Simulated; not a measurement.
# Fe4O8H4, a composed functional: a self-consistent calculation at fixed positions

Program: an electronic-structure code (development build), plane waves with its own PAW datasets. The cell is a known structure type with other elements put in, at an estimated volume. It was generated, and needn't be a real material.

## Input

Lengths are in Å, energies in eV and positions fractional. Keys for the starting density, mixing and convergence are left out.

```yaml
crystal:
  lattice:
    - [5.252263, 0.0, 0.0]
    - [0.0, 5.225527, 0.0]
    - [-2.168064, 0.0, 4.783907]
  atoms:
    - { symbol: Fe, position: [0.76316, 0.01033, 0.75464] }
    - { symbol: Fe, position: [0.23684, 0.51033, 0.74536] }
    - { symbol: Fe, position: [0.23684, 0.98967, 0.24536] }
    - { symbol: Fe, position: [0.76316, 0.48967, 0.25464] }
    - { symbol: O, position: [0.8752, 0.1256, 0.1206] }
    - { symbol: O, position: [0.1248, 0.6256, 0.3794] }
    - { symbol: O, position: [0.1248, 0.8744, 0.8794] }
    - { symbol: O, position: [0.8752, 0.3744, 0.6206] }
    - { symbol: O, position: [0.3749, 0.1238, 0.6279] }
    - { symbol: O, position: [0.6251, 0.6238, 0.8721] }
    - { symbol: O, position: [0.6251, 0.8762, 0.3721] }
    - { symbol: O, position: [0.3749, 0.3762, 0.1279] }
    - { symbol: H, position: [0.284, 0.027, 0.725] }
    - { symbol: H, position: [0.716, 0.527, 0.775] }
    - { symbol: H, position: [0.716, 0.973, 0.275] }
    - { symbol: H, position: [0.284, 0.473, 0.225] }
kpoints:
  mp_grid: { grid: [4, 4, 4], shift: [0.0, 0.0, 0.0] }
magnetization:
  spin_polarized: false
scf:
  occupations: { method: tetrahedron }
  lower_state_search: "off"
hamiltonian:
  pseudopotentials: { kind: paw }
  xc: { exchange: r2scan, correlation: pbesol }
basis:
  ecutwfc: 500
```

## Result

- Free energy: -22579.3242 eV per cell, -1411.2078 eV per atom (its zero depends on the PAW datasets)
- Valence electrons: 116
- k-points at the start of the run: 30
- Spin: not polarised

Electrons near each atom are the smooth valence density's integral over a sphere (radii in Å: Fe 1.40, O 0.95, H 0.66). The spheres may overlap, only waves up to 11 Å⁻¹ are summed, and the values aren't ionic charges.

| Atom | Electrons |
|---|---|
| Fe 1 | 16.31 |
| Fe 2 | 16.31 |
| Fe 3 | 16.31 |
| Fe 4 | 16.31 |
| O 5 | 5.72 |
| O 6 | 5.72 |
| O 7 | 5.72 |
| O 8 | 5.72 |
| O 9 | 5.91 |
| O 10 | 5.91 |
| O 11 | 5.91 |
| O 12 | 5.91 |
| H 13 | 1.07 |
| H 14 | 1.07 |
| H 15 | 1.07 |
| H 16 | 1.07 |

Long-wave Fourier components of the smooth valence density, as the integral over the cell of the density times exp(-iG·r), in electrons:

| h k l | d, Å | Re | Im |
|---|---|---|---|
| 1 0 0 | 4.784 | 3.96 | 0.00 |
| 0 1 1 | 3.529 | 1.38 | 0.00 |
| 0 1 -1 | 3.529 | 1.38 | 0.00 |
| 1 1 0 | 3.529 | 2.87 | 0.00 |
| 1 -1 0 | 3.529 | -2.87 | 0.00 |
| 1 1 -1 | 3.372 | 45.7 | 0.00 |
| 1 -1 -1 | 3.372 | 45.7 | 0.00 |
| 1 0 -2 | 2.614 | 1.11 | 0.00 |
| 0 2 0 | 2.613 | 43.2 | 0.00 |
| 1 1 1 | 2.499 | -16.2 | 0.00 |
| 1 -1 1 | 2.499 | -16.2 | 0.00 |
| 0 0 2 | 2.392 | -40.2 | 0.00 |
| 2 0 0 | 2.392 | -40.0 | 0.00 |
| 1 1 -2 | 2.338 | -1.56 | 0.00 |

This state isn't known to be the ground state. Spin polarisation was switched off, and a magnetic state may lie much lower.
